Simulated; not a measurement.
# ClLuO4Bi2, a composed functional: a self-consistent calculation at fixed positions

Program: an electronic-structure code (development build), plane waves with its own PAW datasets. The cell is a known structure type with other elements put in, at an estimated volume, with no exact symmetry. It was generated, and needn't be a real material.

## Input

Lengths are in Å, energies in eV and positions fractional. Keys for the starting density, mixing and convergence are left out.

```yaml
crystal:
  lattice:
    - [3.61096914, 0.06027487, -0.00961033]
    - [0.06027487, 3.69786371, -0.00379165]
    - [-0.02226019, -0.00878209, 8.71502156]
  atoms:
    - { symbol: Cl, position: [0.032249, 0.040016, 0.488297] }
    - { symbol: Lu, position: [0.994574, 0.04427, 0.998629] }
    - { symbol: O, position: [0.453272, 0.027575, 0.854773] }
    - { symbol: O, position: [0.978836, 0.491117, 0.852619] }
    - { symbol: O, position: [0.5657, 0.997699, 0.16121] }
    - { symbol: O, position: [0.995061, 0.515467, 0.148858] }
    - { symbol: Bi, position: [0.487093, 0.450417, 0.71787] }
    - { symbol: Bi, position: [0.482263, 0.509173, 0.285027] }
kpoints:
  mp_grid: { grid: [5, 5, 2], shift: [0.0, 0.0, 0.0] }
magnetization:
  spin_polarized: false
scf:
  occupations: { method: gaussian, width: 0.0157 }
  lower_state_search: "off"
hamiltonian:
  pseudopotentials: { kind: paw }
  xc:
    exchange: { pbe: { weight: 1.0, kappa: 0.652, mu: 0.2528 } }
    correlation: pbesol
basis:
  ecutwfc: 420
```

## Result

- Free energy: -43078.9033 eV per cell, -5384.8629 eV per atom (its zero depends on the PAW datasets)
- Energy extrapolated to zero smearing: -43078.9033 eV per cell
- Valence electrons: 86
- k-points at the start of the run: 26
- Spin: not polarised

Electrons near each atom are the smooth valence density's integral over a sphere (radii in Å: Cl 1.28, Lu 1.40, O 0.95, Bi 1.40). The spheres may overlap, only waves up to 11 Å⁻¹ are summed, and the values aren't ionic charges.

| Atom | Electrons |
|---|---|
| Cl 1 | 6.26 |
| Lu 2 | 23.40 |
| O 3 | 5.86 |
| O 4 | 5.82 |
| O 5 | 5.80 |
| O 6 | 5.81 |
| Bi 7 | 13.01 |
| Bi 8 | 12.95 |

Long-wave Fourier components of the smooth valence density, as its integral over the cell times exp(-iG·r), in electrons:

| h k l | d, Å | Re | Im |
|---|---|---|---|
| 0 0 1 | 8.715 | 25.1 | -0.63 |
| 0 0 2 | 4.357 | -0.53 | 1.85 |
| 0 1 0 | 3.696 | 4.32 | -9.29 |
| 1 0 0 | 3.610 | 5.39 | -0.64 |
| 0 1 -1 | 3.405 | 12.9 | -3.87 |
| 0 1 1 | 3.401 | 21.6 | -4.09 |
| 1 0 -1 | 3.341 | 16.6 | 2.59 |
| 1 0 1 | 3.329 | 20.7 | 2.30 |
| 0 0 3 | 2.905 | 5.75 | 0.87 |
| 0 1 -2 | 2.821 | 31.0 | -4.16 |
| 0 1 2 | 2.816 | 32.2 | -3.04 |
| 1 0 -2 | 2.787 | 30.5 | 0.51 |
| 1 0 2 | 2.773 | 35.4 | 0.57 |
| 1 1 0 | 2.626 | 14.8 | -1.57 |

This state isn't known to be the ground state.
